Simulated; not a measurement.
# CdPd, PBE: a self-consistent calculation at fixed positions

Program: an electronic-structure code (development build), plane waves with its own PAW datasets. The cell is a slab in vacuum. It was generated, and needn't be a real material.

## Input

Lengths are in Å, energies in eV and positions fractional. Keys for the starting density, mixing and convergence are left out.

```yaml
crystal:
  lattice:
    - [3.010244, 0.0, 0.0]
    - [0.007449, -4.732492, 0.0]
    - [0.0, 0.0, 10.608282]
  atoms:
    - { symbol: Cd, position: [0.987674, 0.194287, 0.099969] }
    - { symbol: Pd, position: [0.463948, 0.687945, 0.10164] }
kpoints:
  mp_grid: { grid: [6, 4, 1], shift: [0.5, 0.0, 0.0] }
magnetization:
  spin_polarized: false
scf:
  occupations: { method: fermi_dirac }
  lower_state_search: "off"
hamiltonian:
  pseudopotentials: { kind: paw }
  xc: pbe
basis:
  ecutwfc: 420
```

## Result

- Free energy: -15226.5528 eV per cell, -7613.2764 eV per atom (its zero depends on the PAW datasets)
- Energy extrapolated to zero smearing: -15226.5297 eV per cell
- Valence electrons: 38
- k-points at the start of the run: 12
- Spin: not polarised

Electrons near each atom are the smooth valence density's integral over a sphere (radii in Å: Cd 1.40, Pd 1.40). The spheres may overlap, only waves up to 11 Å⁻¹ are summed, and the values aren't ionic charges.

| Atom | Electrons |
|---|---|
| Cd 1 | 18.71 |
| Pd 2 | 17.11 |

Long-wave Fourier components of the smooth valence density, as its integral over the cell times exp(-iG·r), in electrons:

| h k l | d, Å | Re | Im |
|---|---|---|---|
| 0 0 1 | 10.608 | 29.5 | -21.6 |
| 0 0 2 | 5.304 | 9.85 | -31.3 |
| 0 1 0 | 4.732 | -0.01 | -1.73 |
| 0 1 1 | 4.322 | -0.87 | -1.48 |
| 0 1 -1 | 4.322 | 0.98 | -1.55 |
| 0 0 3 | 3.536 | -9.01 | -26.5 |
| 0 1 2 | 3.531 | -1.55 | -0.89 |
| 0 1 -2 | 3.531 | 1.82 | -0.73 |
| 1 0 0 | 3.010 | 2.01 | -1.59 |
| 1 0 1 | 2.896 | 0.78 | -2.32 |
| 1 0 -1 | 2.896 | 2.62 | -0.14 |
| 0 1 3 | 2.833 | -1.86 | 0.03 |
| 0 1 -3 | 2.833 | 1.98 | 0.54 |
| 0 0 4 | 2.652 | -18.7 | -13.1 |

This state isn't known to be the ground state.
